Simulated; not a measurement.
# Co2F4, r2SCAN: a self-consistent calculation at fixed positions

Program: an electronic-structure code (development build), plane waves with its own PAW datasets. The cell is a known structure type with other elements put in, at an estimated volume. It was generated, and needn't be a real material.

## Input

Lengths are in Å, energies in eV and positions fractional. Keys for the starting density, mixing and convergence are left out.

```yaml
crystal:
  lattice:
    - [4.86685226, 0.0, 0.0]
    - [0.0, 4.86685226, 0.0]
    - [0.0, 0.0, 3.19923349]
  atoms:
    - { symbol: Co, position: [0.0, 0.0, 0.0], spin: 3.0 }
    - { symbol: Co, position: [0.5, 0.5, 0.5], spin: -3.0 }
    - { symbol: F, position: [0.304, 0.304, 0.0] }
    - { symbol: F, position: [0.696, 0.696, 0.0] }
    - { symbol: F, position: [0.804, 0.196, 0.5] }
    - { symbol: F, position: [0.196, 0.804, 0.5] }
kpoints:
  mp_grid: { grid: [4, 4, 6], shift: [0.0, 0.0, 0.5] }
magnetization:
  spin_polarized: true
scf:
  occupations: { method: gaussian, width: 0.0111 }
hamiltonian:
  pseudopotentials: { kind: paw }
  xc: r2scan
basis:
  ecutwfc: 500
```

## Result

- Free energy: -13503.8108 eV per cell, -2250.6351 eV per atom (its zero depends on the PAW datasets)
- Energy extrapolated to zero smearing: -13503.8108 eV per cell
- Valence electrons: 62
- k-points at the start of the run: 21
- Spin: collinear
- Total spin moment of the cell: about 0.0 μB

Electrons near each atom are the smooth valence density's integral over a sphere (radii in Å: Co 1.39, F 0.96). The spheres may overlap, only waves up to 11 Å⁻¹ are summed, and the values aren't ionic charges. The spin moments are the program's own, from other spheres that don't overlap.

| Atom | Electrons | Spin moment, μB |
|---|---|---|
| Co 1 | 16.12 | 2.64 |
| Co 2 | 16.12 | -2.64 |
| F 3 | 6.75 | -0.03 |
| F 4 | 6.75 | -0.03 |
| F 5 | 6.75 | 0.03 |
| F 6 | 6.75 | 0.03 |

Long-wave Fourier components of the smooth valence density, as its integral over the cell times exp(-iG·r), in electrons:

| h k l | d, Å | Re | Im |
|---|---|---|---|
| 1 1 0 | 3.441 | 28.8 | 0.00 |
| 1 -1 0 | 3.441 | 28.8 | 0.00 |
| 0 1 1 | 2.673 | 16.5 | 0.00 |
| 0 1 -1 | 2.673 | 16.5 | 0.00 |
| 1 0 1 | 2.673 | 16.5 | 0.00 |
| 1 0 -1 | 2.673 | 16.5 | 0.00 |
| 0 2 0 | 2.433 | 7.28 | 0.00 |
| 2 0 0 | 2.433 | 7.28 | 0.00 |
| 1 1 1 | 2.343 | -16.5 | 0.00 |
| 1 1 -1 | 2.343 | -16.5 | 0.00 |
| 1 -1 1 | 2.343 | 16.5 | 0.00 |
| 1 -1 -1 | 2.343 | 16.5 | 0.00 |
| 1 2 0 | 2.176 | 10.3 | 0.00 |
| 1 -2 0 | 2.176 | -10.3 | 0.00 |

This state isn't known to be the ground state.
